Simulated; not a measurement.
# Ga3Mg3La3, r2SCAN with spin-orbit coupling: a self-consistent calculation at fixed positions

Program: an electronic-structure code (development build), plane waves with its own PAW datasets. The cell matches entry 7222781 of the Crystallography Open Database, at 1.013 times its volume per atom.

## Input

Lengths are in Å, energies in eV and positions fractional. Keys for the starting density, mixing and convergence are left out.

```yaml
crystal:
  lattice:
    - [7.633991, 0.0, 0.0]
    - [-3.816996, 6.611235, 0.0]
    - [0.0, 0.0, 4.615341]
  atoms:
    - { symbol: Ga, position: [0.3333, 0.6667, 0.5] }
    - { symbol: Ga, position: [0.6667, 0.3333, 0.5] }
    - { symbol: Ga, position: [0.0, 0.0, 0.0] }
    - { symbol: Mg, position: [0.2415, 0.0, 0.5] }
    - { symbol: Mg, position: [0.7585, 0.7585, 0.5] }
    - { symbol: Mg, position: [0.0, 0.2415, 0.5] }
    - { symbol: La, position: [0.57829, 0.0, 0.0] }
    - { symbol: La, position: [0.42171, 0.42171, 0.0] }
    - { symbol: La, position: [0.0, 0.57829, 0.0] }
kpoints:
  mp_grid: { grid: [3, 3, 4], shift: [0.0, 0.0, 0.0] }
magnetization:
  noncollinear: true
  spin_orbit: true
scf:
  occupations: { method: fermi_dirac }
hamiltonian:
  pseudopotentials: { kind: paw_fr }
  xc: r2scan
basis:
  ecutwfc: 500
```

## Result

- Free energy: -35899.2917 eV per cell, -3988.8102 eV per atom (its zero depends on the PAW datasets)
- Energy extrapolated to zero smearing: -35899.2315 eV per cell
- Valence electrons: 102
- k-points at the start of the run: 12
- Spin: spinor wavefunctions, with every site's spin moment under 0.01 μB

Electrons near each atom are the smooth valence density's integral over a sphere (radii in Å: Ga 1.40, Mg 1.40, La 1.40). The spheres may overlap, only waves up to 11 Å⁻¹ are summed, and the values aren't ionic charges.

| Atom | Electrons |
|---|---|
| Ga 1 | 12.06 |
| Ga 2 | 12.06 |
| Ga 3 | 12.02 |
| Mg 4 | 8.90 |
| Mg 5 | 8.90 |
| Mg 6 | 8.90 |
| La 7 | 8.19 |
| La 8 | 8.19 |
| La 9 | 8.19 |

Long-wave Fourier components of the smooth valence density, as its integral over the cell times exp(-iG·r), in electrons:

| h k l | d, Å | Re | Im |
|---|---|---|---|
| 1 0 0 | 6.611 | 3.41 | 0.00 |
| 0 1 0 | 6.611 | 3.41 | 0.00 |
| 1 -1 0 | 6.611 | 3.40 | 0.00 |
| 0 0 1 | 4.615 | -15.7 | 0.00 |
| 1 1 0 | 3.817 | 17.3 | -4.85 |
| 1 -2 0 | 3.817 | 17.3 | -4.85 |
| 2 -1 0 | 3.817 | 17.3 | 4.85 |
| 0 1 1 | 3.784 | 7.66 | 0.00 |
| 0 1 -1 | 3.784 | 7.66 | 0.00 |
| 1 0 1 | 3.784 | 7.66 | 0.00 |
| 1 0 -1 | 3.784 | 7.66 | 0.00 |
| 1 -1 1 | 3.784 | 7.68 | 0.00 |
| 1 -1 -1 | 3.784 | 7.68 | 0.00 |
| 2 0 0 | 3.306 | 2.27 | 0.00 |

This state isn't known to be the ground state.
